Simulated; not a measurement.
# Hg8I4O4, PBE: a self-consistent calculation at fixed positions

Program: an electronic-structure code (development build), plane waves with its own PAW datasets. The cell is a slab in vacuum. It was generated, and needn't be a real material.

## Input

Lengths are in Å, energies in eV and positions fractional. Keys for the starting density, mixing and convergence are left out.

```yaml
crystal:
  lattice:
    - [7.152701, 0.0, 0.0]
    - [-3.462672, 9.065054, 0.0]
    - [0.0, 0.0, 21.56787713]
  atoms:
    - { symbol: Hg, position: [0.779341, 0.863883, 0.37987722] }
    - { symbol: Hg, position: [0.892065, 0.127008, 0.35692135] }
    - { symbol: Hg, position: [0.301631, 0.228435, 0.51792245] }
    - { symbol: Hg, position: [0.173395, 0.949858, 0.53295875] }
    - { symbol: Hg, position: [0.377873, 0.509676, 0.38399966] }
    - { symbol: Hg, position: [0.849319, 0.510929, 0.35184647] }
    - { symbol: Hg, position: [0.704135, 0.582296, 0.52528156] }
    - { symbol: Hg, position: [0.225933, 0.580998, 0.5345843] }
    - { symbol: I, position: [0.447685, 0.207787, 0.35196631] }
    - { symbol: I, position: [0.244807, 0.79463, 0.38736338] }
    - { symbol: I, position: [0.594613, 0.847114, 0.55311678] }
    - { symbol: I, position: [0.810297, 0.297743, 0.5045928] }
    - { symbol: O, position: [0.688202, 0.642298, 0.39809793] }
    - { symbol: O, position: [0.14386, 0.516115, 0.64815353] }
    - { symbol: O, position: [0.373992, 0.443766, 0.49548019] }
    - { symbol: O, position: [0.003843, 0.704719, 0.5488718] }
kpoints:
  mp_grid: { grid: [3, 2, 1], shift: [0.5, 0.0, 0.0] }
magnetization:
  spin_polarized: false
scf:
  occupations: { method: fermi_dirac }
hamiltonian:
  pseudopotentials: { kind: paw }
  xc: pbe
basis:
  ecutwfc: 420
efield:
  axis: 3
  dipole_correction: true
  amplitude: -0.053
```

## Result

- Free energy: -142816.6163 eV per cell, -8926.0385 eV per atom (its zero depends on the PAW datasets)
- Energy extrapolated to zero smearing: -142816.3870 eV per cell
- Valence electrons: 252
- k-points at the start of the run: 4
- Spin: not polarised

Electrons near each atom are the smooth valence density's integral over a sphere (radii in Å: Hg 1.40, I 1.40, O 0.95). The spheres may overlap, only waves up to 11 Å⁻¹ are summed, and the values aren't ionic charges.

| Atom | Electrons |
|---|---|
| Hg 1 | 18.67 |
| Hg 2 | 18.53 |
| Hg 3 | 18.65 |
| Hg 4 | 18.51 |
| Hg 5 | 18.42 |
| Hg 6 | 18.43 |
| Hg 7 | 18.46 |
| Hg 8 | 18.45 |
| I 9 | 15.00 |
| I 10 | 15.00 |
| I 11 | 15.03 |
| I 12 | 15.02 |
| O 13 | 5.56 |
| O 14 | 5.17 |
| O 15 | 5.57 |
| O 16 | 5.47 |

Long-wave Fourier components of the smooth valence density, as its integral over the cell times exp(-iG·r), in electrons:

| h k l | d, Å | Re | Im |
|---|---|---|---|
| 0 0 1 | 21.568 | -207 | -59.8 |
| 0 0 2 | 10.784 | 103 | 66.6 |
| 0 1 0 | 9.065 | -28.1 | 15.3 |
| 0 1 1 | 8.357 | 16.5 | -15.3 |
| 0 1 -1 | 8.357 | 31.0 | -16.0 |
| 0 0 3 | 7.189 | -9.75 | -10.5 |
| 0 1 2 | 6.939 | -6.55 | 11.5 |
| 0 1 -2 | 6.939 | -21.7 | 14.4 |
| 1 0 0 | 6.682 | -2.51 | -3.40 |
| 1 -1 0 | 6.625 | 16.7 | -3.04 |
| 1 0 1 | 6.383 | 24.7 | 9.58 |
| 1 0 -1 | 6.383 | -15.4 | 7.28 |
| 1 -1 1 | 6.333 | -18.7 | -5.41 |
| 1 -1 -1 | 6.333 | -13.6 | 13.2 |

This state isn't known to be the ground state.
